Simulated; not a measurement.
# Cs2In, a composed functional: a self-consistent calculation at fixed positions

Program: an electronic-structure code (development build), plane waves with its own PAW datasets. The cell is a known structure type with other elements put in, at an estimated volume. It was generated, and needn't be a real material.

## Input

Lengths are in Å, energies in eV and positions fractional. Keys for the starting density, mixing and convergence are left out.

```yaml
crystal:
  lattice:
    - [0.0, 4.079833, 4.079833]
    - [4.079833, 0.0, 4.079833]
    - [4.079833, 4.079833, 0.0]
  atoms:
    - { symbol: Cs, position: [0.25, 0.25, 0.25] }
    - { symbol: Cs, position: [0.75, 0.75, 0.75] }
    - { symbol: In, position: [0.0, 0.0, 0.0] }
kpoints:
  mp_grid: { grid: [4, 4, 4], shift: [0.0, 0.0, 0.0] }
magnetization:
  spin_polarized: false
scf:
  occupations: { method: fermi_dirac }
  lower_state_search: "off"
hamiltonian:
  pseudopotentials: { kind: paw }
  xc: { exchange: rpw86, correlation: lyp }
basis:
  ecutwfc: 420
```

## Result

- Free energy: -17083.6844 eV per cell, -5694.5615 eV per atom (its zero depends on the PAW datasets)
- Energy extrapolated to zero smearing: -17083.6233 eV per cell
- Valence electrons: 31
- k-points at the start of the run: 8
- Spin: not polarised

Electrons near each atom are the smooth valence density's integral over a sphere (radii in Å: Cs 1.40, In 1.40). The spheres may overlap, only waves up to 11 Å⁻¹ are summed, and the values aren't ionic charges.

| Atom | Electrons |
|---|---|
| Cs 1 | 6.70 |
| Cs 2 | 6.70 |
| In 3 | 11.53 |

Long-wave Fourier components of the smooth valence density, as its integral over the cell times exp(-iG·r), in electrons:

| h k l | d, Å | Re | Im |
|---|---|---|---|
| 0 0 1 | 4.711 | 10.3 | 0.00 |
| 0 1 0 | 4.711 | 10.3 | 0.00 |
| 1 0 0 | 4.711 | 10.3 | 0.00 |
| 1 1 1 | 4.711 | 10.3 | 0.00 |
| 0 1 -1 | 2.885 | 12.7 | 0.00 |
| 1 0 -1 | 2.885 | 12.7 | 0.00 |
| 1 1 2 | 2.885 | 12.7 | 0.00 |
| 1 -1 0 | 2.885 | 12.7 | 0.00 |
| 1 2 1 | 2.885 | 12.7 | 0.00 |
| 2 1 1 | 2.885 | 12.7 | 0.00 |
| 1 1 -1 | 2.460 | 6.14 | 0.00 |
| 1 2 0 | 2.460 | 6.14 | 0.00 |
| 2 1 0 | 2.460 | 6.14 | 0.00 |
| 2 2 1 | 2.460 | 6.14 | 0.00 |

This state isn't known to be the ground state.
